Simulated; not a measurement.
# In4Sr2As4, PBE: a self-consistent calculation at fixed positions

Program: an electronic-structure code (development build), plane waves with its own PAW datasets. The cell is strained, with displaced atoms. It was generated, and needn't be a real material.

## Input

Lengths are in Å, energies in eV and positions fractional. Keys for the starting density, mixing and convergence are left out.

```yaml
crystal:
  lattice:
    - [2.221826, 3.824685, -0.038083]
    - [-2.004763, 3.699364, -0.06069]
    - [0.096969, -0.2446, 17.772298]
  atoms:
    - { symbol: In, position: [0.36133, 0.29501, 0.176504] }
    - { symbol: In, position: [0.710795, 0.615272, 0.670007] }
    - { symbol: In, position: [0.299567, 0.424697, 0.321186] }
    - { symbol: In, position: [0.656383, 0.678289, 0.814867] }
    - { symbol: Sr, position: [0.044106, 0.96167, 0.996526] }
    - { symbol: Sr, position: [0.996943, 0.99357, 0.512316] }
    - { symbol: As, position: [0.350858, 0.321068, 0.592838] }
    - { symbol: As, position: [0.638555, 0.657292, 0.103567] }
    - { symbol: As, position: [0.369902, 0.284454, 0.885351] }
    - { symbol: As, position: [0.629444, 0.661052, 0.402882] }
kpoints:
  mp_grid: { grid: [5, 5, 1], shift: [0.5, 0.5, 0.5] }
magnetization:
  spin_polarized: false
scf:
  occupations: { method: fermi_dirac }
  lower_state_search: "off"
hamiltonian:
  pseudopotentials: { kind: paw }
  xc: pbe
basis:
  ecutwfc: 420
```

## Result

- Free energy: -48908.9104 eV per cell, -4890.8910 eV per atom (its zero depends on the PAW datasets)
- Energy extrapolated to zero smearing: -48908.9069 eV per cell
- Valence electrons: 132
- k-points at the start of the run: 13
- Spin: not polarised

Electrons near each atom are the smooth valence density's integral over a sphere (radii in Å: In 1.40, Sr 1.40, As 1.40). The spheres may overlap, only waves up to 11 Å⁻¹ are summed, and the values aren't ionic charges.

| Atom | Electrons |
|---|---|
| In 1 | 11.49 |
| In 2 | 11.47 |
| In 3 | 11.45 |
| In 4 | 11.52 |
| Sr 5 | 8.06 |
| Sr 6 | 8.16 |
| As 7 | 14.16 |
| As 8 | 14.12 |
| As 9 | 14.13 |
| As 10 | 14.05 |

Long-wave Fourier components of the smooth valence density, as the integral over the cell of the density times exp(-iG·r), in electrons:

| h k l | d, Å | Re | Im |
|---|---|---|---|
| 0 0 1 | 17.767 | -2.50 | 1.38 |
| 0 0 2 | 8.883 | 4.34 | -1.88 |
| 0 0 3 | 5.922 | -5.92 | 1.25 |
| 0 0 4 | 4.442 | -37.1 | -6.62 |
| 1 0 0 | 3.776 | -34.4 | -1.25 |
| 1 1 0 | 3.756 | -21.6 | -1.84 |
| 1 0 -1 | 3.696 | 5.14 | -2.46 |
| 1 1 -1 | 3.695 | -5.49 | 3.77 |
| 1 0 1 | 3.691 | -9.41 | 1.09 |
| 1 1 1 | 3.655 | 1.49 | -6.27 |
| 0 1 0 | 3.591 | -28.9 | 0.57 |
| 0 0 5 | 3.553 | 3.46 | 0.75 |
| 0 1 -1 | 3.536 | 5.06 | -4.04 |
| 0 1 1 | 3.504 | 6.59 | 2.69 |

This state isn't known to be the ground state.
